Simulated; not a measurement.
# S8TlNb5, PBE: a self-consistent calculation at fixed positions

Program: an electronic-structure code (development build), plane waves with its own PAW datasets. The cell is a known structure type with other elements put in, then strained and with its atoms displaced. It was generated, and needn't be a real material.

## Input

Lengths are in Å, energies in eV and positions fractional. Keys for the starting density, mixing and convergence are left out.

```yaml
crystal:
  lattice:
    - [0.032053, 3.259596, -0.029633]
    - [8.748106, -1.545004, 0.081956]
    - [1.996145, 0.09415, -8.325557]
  atoms:
    - { symbol: S, position: [0.29424, 0.514965, 0.663644] }
    - { symbol: S, position: [0.759581, 0.481299, 0.342415] }
    - { symbol: Tl, position: [0.006175, 0.997643, 0.9978] }
    - { symbol: Nb, position: [0.550805, 0.998584, 0.497993] }
    - { symbol: Nb, position: [0.162926, 0.307388, 0.497947] }
    - { symbol: Nb, position: [0.899321, 0.705417, 0.493977] }
    - { symbol: S, position: [0.627881, 0.170384, 0.680459] }
    - { symbol: S, position: [0.443789, 0.81241, 0.331867] }
    - { symbol: S, position: [0.714298, 0.327048, 0.997075] }
    - { symbol: S, position: [0.409529, 0.690189, 0.007642] }
    - { symbol: Nb, position: [0.814416, 0.580309, 0.851913] }
    - { symbol: Nb, position: [0.259512, 0.42575, 0.154144] }
    - { symbol: S, position: [0.938271, 0.853724, 0.670318] }
    - { symbol: S, position: [0.086965, 0.14322, 0.318344] }
kpoints:
  mp_grid: { grid: [6, 2, 2], shift: [0.0, 0.0, 0.0] }
magnetization:
  spin_polarized: false
scf:
  occupations: { method: fermi_dirac }
  lower_state_search: "off"
hamiltonian:
  pseudopotentials: { kind: paw }
  xc: pbe
basis:
  ecutwfc: 420
```

## Result

- Free energy: -41433.2922 eV per cell, -2959.5209 eV per atom (its zero depends on the PAW datasets)
- Energy extrapolated to zero smearing: -41433.1858 eV per cell
- Valence electrons: 126
- k-points at the start of the run: 16
- Spin: not polarised

Electrons near each atom are the smooth valence density's integral over a sphere (radii in Å: S 1.32, Tl 1.40, Nb 1.40). The spheres may overlap, only waves up to 11 Å⁻¹ are summed, and the values aren't ionic charges.

| Atom | Electrons |
|---|---|
| S 1 | 5.70 |
| S 2 | 5.83 |
| Tl 3 | 11.18 |
| Nb 4 | 11.94 |
| Nb 5 | 11.85 |
| Nb 6 | 12.14 |
| S 7 | 5.62 |
| S 8 | 5.88 |
| S 9 | 5.67 |
| S 10 | 5.59 |
| Nb 11 | 11.79 |
| Nb 12 | 11.81 |
| S 13 | 5.89 |
| S 14 | 5.74 |

Long-wave Fourier components of the smooth valence density, as its integral over the cell times exp(-iG·r), in electrons:

| h k l | d, Å | Re | Im |
|---|---|---|---|
| 0 1 0 | 8.537 | -8.65 | 1.40 |
| 0 0 1 | 8.340 | -14.5 | -0.87 |
| 0 1 1 | 6.778 | -16.1 | 0.61 |
| 0 1 -1 | 5.389 | -0.36 | -1.01 |
| 0 2 0 | 4.269 | 9.60 | 1.41 |
| 0 2 1 | 4.204 | 26.4 | -0.88 |
| 0 0 2 | 4.170 | 25.6 | 1.53 |
| 0 1 2 | 4.132 | 4.81 | 1.30 |
| 0 2 -1 | 3.494 | 2.60 | -1.49 |
| 0 1 -2 | 3.452 | 18.3 | 1.46 |
| 0 2 2 | 3.389 | 8.25 | 1.57 |
| 1 0 0 | 3.210 | 9.20 | 1.64 |
| 1 -1 0 | 3.192 | 9.48 | 1.78 |
| 1 0 1 | 3.058 | -8.12 | 2.38 |

This state isn't known to be the ground state.
